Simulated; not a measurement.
# Zn2W2O12Sr4, r2SCAN: a self-consistent calculation at fixed positions

Program: an electronic-structure code (development build), plane waves with its own PAW datasets. The cell is strained, with displaced atoms. It was generated, and needn't be a real material.

## Input

Lengths are in Å, energies in eV and positions fractional. Keys for the starting density, mixing and convergence are left out.

```yaml
crystal:
  lattice:
    - [-4.002698, 8.005443, 4.002921]
    - [4.002752, 0.000113, 4.002748]
    - [4.002718, 4.002658, 0.000147]
  atoms:
    - { symbol: Zn, position: [0.251877, 0.754429, 0.490803] }
    - { symbol: Zn, position: [0.753372, 0.259021, 0.500399] }
    - { symbol: W, position: [0.004165, 0.008559, 0.989363], spin: 1.0 }
    - { symbol: W, position: [0.498542, 0.498052, 0.00322], spin: 1.0 }
    - { symbol: O, position: [0.362992, 0.642712, 0.266942] }
    - { symbol: O, position: [0.86481, 0.148772, 0.27783] }
    - { symbol: O, position: [0.13964, 0.872628, 0.260814] }
    - { symbol: O, position: [0.633916, 0.363374, 0.280441] }
    - { symbol: O, position: [0.138141, 0.863348, 0.718291] }
    - { symbol: O, position: [0.635444, 0.359294, 0.719402] }
    - { symbol: O, position: [0.36341, 0.640364, 0.720918] }
    - { symbol: O, position: [0.861123, 0.134644, 0.727922] }
    - { symbol: O, position: [0.13919, 0.415538, 0.719441] }
    - { symbol: O, position: [0.641813, 0.91529, 0.730838] }
    - { symbol: O, position: [0.360875, 0.091777, 0.268732] }
    - { symbol: O, position: [0.862882, 0.583277, 0.279486] }
    - { symbol: Sr, position: [0.131593, 0.391034, 0.245742] }
    - { symbol: Sr, position: [0.621695, 0.862345, 0.256076] }
    - { symbol: Sr, position: [0.376281, 0.114456, 0.750941] }
    - { symbol: Sr, position: [0.868179, 0.625393, 0.762482] }
kpoints:
  mp_grid: { grid: [2, 4, 4], shift: [0.5, 0.0, 0.5] }
magnetization:
  spin_polarized: true
scf:
  occupations: { method: fermi_dirac, width: 0.0597 }
hamiltonian:
  pseudopotentials: { kind: paw }
  xc: r2scan
total_charge: 2
basis:
  ecutwfc: 500
```

## Result

- Free energy: -48514.2629 eV per cell, -2425.7131 eV per atom (its zero depends on the PAW datasets)
- Energy extrapolated to zero smearing: -48514.2316 eV per cell
- Valence electrons: 162
- k-points at the start of the run: 16
- Spin: collinear, with every site's spin moment under 0.01 μB

Electrons near each atom are the smooth valence density's integral over a sphere (radii in Å: Zn 1.40, W 1.40, O 0.95, Sr 1.40). The spheres may overlap, only waves up to 11 Å⁻¹ are summed, and the values aren't ionic charges.

| Atom | Electrons |
|---|---|
| Zn 1 | 14.00 |
| Zn 2 | 14.31 |
| W 3 | 11.75 |
| W 4 | 11.77 |
| O 5 | 5.66 |
| O 6 | 5.62 |
| O 7 | 5.63 |
| O 8 | 5.62 |
| O 9 | 5.63 |
| O 10 | 5.66 |
| O 11 | 5.63 |
| O 12 | 5.65 |
| O 13 | 5.64 |
| O 14 | 5.62 |
| O 15 | 5.65 |
| O 16 | 5.66 |
| Sr 17 | 7.94 |
| Sr 18 | 7.94 |
| Sr 19 | 7.94 |
| Sr 20 | 7.94 |

Long-wave Fourier components of the smooth valence density, as its integral over the cell times exp(-iG·r), in electrons:

| h k l | d, Å | Re | Im |
|---|---|---|---|
| 1 0 0 | 9.244 | -0.74 | -0.70 |
| 0 1 1 | 4.827 | 1.19 | 2.45 |
| 0 1 0 | 4.827 | -0.70 | 0.07 |
| 1 0 1 | 4.827 | -1.21 | 0.05 |
| 1 1 1 | 4.622 | -11.0 | 0.52 |
| 2 0 0 | 4.622 | -10.8 | 0.38 |
| 1 -1 0 | 4.622 | -10.1 | -0.40 |
| 0 0 1 | 4.622 | -9.32 | -0.23 |
| 1 -1 -1 | 4.003 | 34.3 | -0.42 |
| 1 1 0 | 4.003 | 34.2 | -2.48 |
| 2 0 1 | 4.003 | 34.0 | 0.22 |
| 2 1 1 | 3.673 | -0.23 | -2.42 |
| 2 -1 0 | 3.673 | 0.05 | 0.81 |
| 1 0 -1 | 3.673 | 1.71 | -1.50 |

This state isn't known to be the ground state.
